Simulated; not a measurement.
# I2O4Sr2Bi2, r2SCAN: a self-consistent calculation at fixed positions

Program: an electronic-structure code (development build), plane waves with its own PAW datasets. The cell is a slab in vacuum. It was generated, and needn't be a real material.

## Input

Lengths are in Å, energies in eV and positions fractional. Keys for the starting density, mixing and convergence are left out.

```yaml
crystal:
  lattice:
    - [5.977075, 0.0, 0.0]
    - [2.994258, 6.847517, 0.0]
    - [0.0, 0.0, 18.90019344]
  atoms:
    - { symbol: I, position: [0.754734, 0.496766, 0.5400517] }
    - { symbol: I, position: [0.291369, 0.468584, 0.38988756] }
    - { symbol: O, position: [0.256379, 0.992115, 0.61483109] }
    - { symbol: O, position: [0.736978, 0.981974, 0.45138918] }
    - { symbol: O, position: [0.693236, 0.987961, 0.61822632] }
    - { symbol: O, position: [0.203511, 0.005944, 0.45626982] }
    - { symbol: Sr, position: [0.405589, 0.190088, 0.52427107] }
    - { symbol: Sr, position: [0.581669, 0.818846, 0.39009408] }
    - { symbol: Bi, position: [0.044816, 0.849564, 0.54421616] }
    - { symbol: Bi, position: [0.911924, 0.136867, 0.38177368] }
kpoints:
  mp_grid: { grid: [4, 3, 1], shift: [0.5, 0.0, 0.0] }
magnetization:
  spin_polarized: false
scf:
  occupations: { method: fermi_dirac }
hamiltonian:
  pseudopotentials: { kind: paw }
  xc: r2scan
basis:
  ecutwfc: 500
efield:
  axis: 3
  dipole_correction: true
```

## Result

- Free energy: -49262.8900 eV per cell, -4926.2890 eV per atom (its zero depends on the PAW datasets)
- Energy extrapolated to zero smearing: -49262.7841 eV per cell
- Valence electrons: 108
- k-points at the start of the run: 6
- Spin: not polarised

Electrons near each atom are the smooth valence density's integral over a sphere (radii in Å: I 1.40, O 0.95, Sr 1.40, Bi 1.40). The spheres may overlap, only waves up to 11 Å⁻¹ are summed, and the values aren't ionic charges.

| Atom | Electrons |
|---|---|
| I 1 | 15.07 |
| I 2 | 15.12 |
| O 3 | 5.34 |
| O 4 | 5.70 |
| O 5 | 5.35 |
| O 6 | 5.65 |
| Sr 7 | 8.06 |
| Sr 8 | 8.13 |
| Bi 9 | 12.52 |
| Bi 10 | 12.74 |

Long-wave Fourier components of the smooth valence density, as its integral over the cell times exp(-iG·r), in electrons:

| h k l | d, Å | Re | Im |
|---|---|---|---|
| 0 0 1 | 18.900 | -91.4 | -12.3 |
| 0 0 2 | 9.450 | 51.1 | 15.3 |
| 0 1 0 | 6.848 | 15.3 | -1.79 |
| 0 1 1 | 6.438 | -18.1 | 5.69 |
| 0 1 -1 | 6.438 | -6.55 | -4.35 |
| 0 0 3 | 6.300 | -8.36 | -6.79 |
| 0 1 2 | 5.545 | 13.6 | -4.03 |
| 0 1 -2 | 5.545 | -3.37 | 7.52 |
| 1 1 0 | 5.480 | 7.37 | 3.10 |
| 1 0 0 | 5.476 | 4.61 | 2.78 |
| 1 1 1 | 5.263 | -0.16 | -6.32 |
| 1 1 -1 | 5.263 | -11.2 | 2.84 |
| 1 0 1 | 5.260 | -8.39 | -3.24 |
| 1 0 -1 | 5.260 | -0.17 | -3.12 |

This state isn't known to be the ground state.
